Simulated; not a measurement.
# Ga3Cl4Te4, PBE: a self-consistent calculation at fixed positions

Program: an electronic-structure code (development build), plane waves with its own PAW datasets. The cell is a crystal's, with a point defect. It was generated, and needn't be a real material.

## Input

Lengths are in Å, energies in eV and positions fractional. Keys for the starting density, mixing and convergence are left out.

```yaml
crystal:
  lattice:
    - [5.702361, -0.039098, -0.009882]
    - [-0.096648, 14.103115, 0.001324]
    - [-0.006893, 0.000374, 4.040271]
  atoms:
    - { symbol: Ga, position: [0.018989, 0.31211, 0.994902] }
    - { symbol: Ga, position: [0.976905, 0.686014, 0.971919] }
    - { symbol: Ga, position: [0.516348, 0.18872, 0.478199] }
    - { symbol: Cl, position: [0.276858, 0.431892, 0.983353] }
    - { symbol: Cl, position: [0.753632, 0.586765, 0.012851] }
    - { symbol: Cl, position: [0.780919, 0.0838, 0.497137] }
    - { symbol: Cl, position: [0.241949, 0.920702, 0.499268] }
    - { symbol: Te, position: [0.239703, 0.153411, 0.02222] }
    - { symbol: Te, position: [0.731574, 0.847772, 0.979302] }
    - { symbol: Te, position: [0.7239, 0.349413, 0.492915] }
    - { symbol: Te, position: [0.246095, 0.660197, 0.53238] }
kpoints:
  mp_grid: { grid: [3, 2, 5], shift: [0.0, 0.0, 0.0] }
magnetization:
  spin_polarized: false
scf:
  occupations: { method: fermi_dirac, width: 0.0158 }
  lower_state_search: "off"
hamiltonian:
  pseudopotentials: { kind: paw }
  xc: pbe
basis:
  ecutwfc: 420
```

## Result

- Free energy: -43589.7431 eV per cell, -3962.7039 eV per atom (its zero depends on the PAW datasets)
- Energy extrapolated to zero smearing: -43589.7391 eV per cell
- Valence electrons: 131
- k-points at the start of the run: 16
- Spin: not polarised

Electrons near each atom are the smooth valence density's integral over a sphere (radii in Å: Ga 1.40, Cl 1.28, Te 1.40). The spheres may overlap, only waves up to 11 Å⁻¹ are summed, and the values aren't ionic charges.

| Atom | Electrons |
|---|---|
| Ga 1 | 12.11 |
| Ga 2 | 12.80 |
| Ga 3 | 12.35 |
| Cl 4 | 6.21 |
| Cl 5 | 6.49 |
| Cl 6 | 6.26 |
| Cl 7 | 6.02 |
| Te 8 | 14.19 |
| Te 9 | 13.79 |
| Te 10 | 14.16 |
| Te 11 | 14.08 |

Long-wave Fourier components of the smooth valence density, as its integral over the cell times exp(-iG·r), in electrons:

| h k l | d, Å | Re | Im |
|---|---|---|---|
| 0 1 0 | 14.102 | -4.72 | -10.8 |
| 0 2 0 | 7.051 | -32.1 | -8.73 |
| 1 0 0 | 5.702 | 9.33 | 1.06 |
| 1 -1 0 | 5.311 | -9.01 | -10.7 |
| 1 1 0 | 5.261 | -11.2 | 10.2 |
| 0 3 0 | 4.701 | 9.70 | 3.01 |
| 1 -2 0 | 4.464 | 18.8 | -2.23 |
| 1 2 0 | 4.404 | -31.4 | 1.01 |
| 0 0 1 | 4.040 | 10.1 | 2.46 |
| 0 1 1 | 3.884 | -9.60 | 6.87 |
| 0 1 -1 | 3.884 | 4.62 | 12.0 |
| 1 -3 0 | 3.652 | 26.8 | 3.68 |
| 1 3 0 | 3.603 | 26.0 | -3.21 |
| 0 4 0 | 3.526 | -38.2 | 12.9 |

This state isn't known to be the ground state.
